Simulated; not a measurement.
# Se4Na4K4, r2SCAN: a self-consistent calculation at fixed positions

Program: an electronic-structure code (development build), plane waves with its own PAW datasets. The cell is a known structure type with other elements put in, at an estimated volume, with no exact symmetry. It was generated, and needn't be a real material.

## Input

Lengths are in Å, energies in eV and positions fractional. Keys for the starting density, mixing and convergence are left out.

```yaml
crystal:
  lattice:
    - [7.79654653, -0.26458574, -0.18238911]
    - [-0.15806877, 4.9136435, 0.12850681]
    - [-0.19569021, 0.23078958, 8.62384187]
  atoms:
    - { symbol: Se, position: [0.241041, 0.223427, 0.39995] }
    - { symbol: Se, position: [0.288914, 0.7351, 0.873474] }
    - { symbol: Se, position: [0.717321, 0.26216, 0.102809] }
    - { symbol: Se, position: [0.780258, 0.744643, 0.624631] }
    - { symbol: Na, position: [0.333369, 0.235359, 0.055923] }
    - { symbol: Na, position: [0.144966, 0.738144, 0.560635] }
    - { symbol: Na, position: [0.876981, 0.237402, 0.431196] }
    - { symbol: Na, position: [0.618741, 0.75749, 0.942754] }
    - { symbol: K, position: [0.488651, 0.241956, 0.696453] }
    - { symbol: K, position: [0.036972, 0.8004, 0.228167] }
    - { symbol: K, position: [0.995907, 0.210936, 0.82319] }
    - { symbol: K, position: [0.474483, 0.727965, 0.313825] }
kpoints:
  mp_grid: { grid: [3, 4, 2], shift: [0.5, 0.0, 0.5] }
magnetization:
  spin_polarized: false
scf:
  occupations: { method: methfessel_paxton, width: 0.0384 }
  lower_state_search: "off"
hamiltonian:
  pseudopotentials: { kind: paw }
  xc: r2scan
basis:
  ecutwfc: 500
```

## Result

- Free energy: -34051.4351 eV per cell, -2837.6196 eV per atom (its zero depends on the PAW datasets)
- Energy extrapolated to zero smearing: -34051.4351 eV per cell
- Valence electrons: 136
- k-points at the start of the run: 12
- Spin: not polarised

Electrons near each atom are the smooth valence density's integral over a sphere (radii in Å: Se 1.40, Na 1.40, K 1.40). The spheres may overlap, only waves up to 11 Å⁻¹ are summed, and the values aren't ionic charges.

| Atom | Electrons |
|---|---|
| Se 1 | 15.13 |
| Se 2 | 15.10 |
| Se 3 | 15.01 |
| Se 4 | 15.02 |
| Na 5 | 8.28 |
| Na 6 | 8.32 |
| Na 7 | 8.27 |
| Na 8 | 8.37 |
| K 9 | 7.87 |
| K 10 | 7.86 |
| K 11 | 7.84 |
| K 12 | 7.85 |

Long-wave Fourier components of the smooth valence density, as the integral over the cell of the density times exp(-iG·r), in electrons:

| h k l | d, Å | Re | Im |
|---|---|---|---|
| 0 0 1 | 8.609 | -1.08 | 2.68 |
| 1 0 0 | 7.779 | -2.40 | -5.79 |
| 1 0 -1 | 5.901 | -15.0 | 4.23 |
| 1 0 1 | 5.650 | -18.9 | 1.71 |
| 0 1 0 | 4.901 | 3.79 | -0.01 |
| 0 1 1 | 4.355 | -23.1 | -4.51 |
| 0 0 2 | 4.304 | 9.48 | 4.56 |
| 1 -1 0 | 4.272 | 2.69 | -0.82 |
| 0 1 -1 | 4.169 | 20.8 | -0.62 |
| 1 1 0 | 4.031 | 5.29 | -3.58 |
| 1 -1 -1 | 3.935 | -13.5 | 4.38 |
| 2 0 0 | 3.889 | -28.6 | 3.84 |
| 1 0 -2 | 3.837 | -34.6 | 0.01 |
| 1 -1 1 | 3.727 | -19.7 | 4.84 |

This state isn't known to be the ground state.
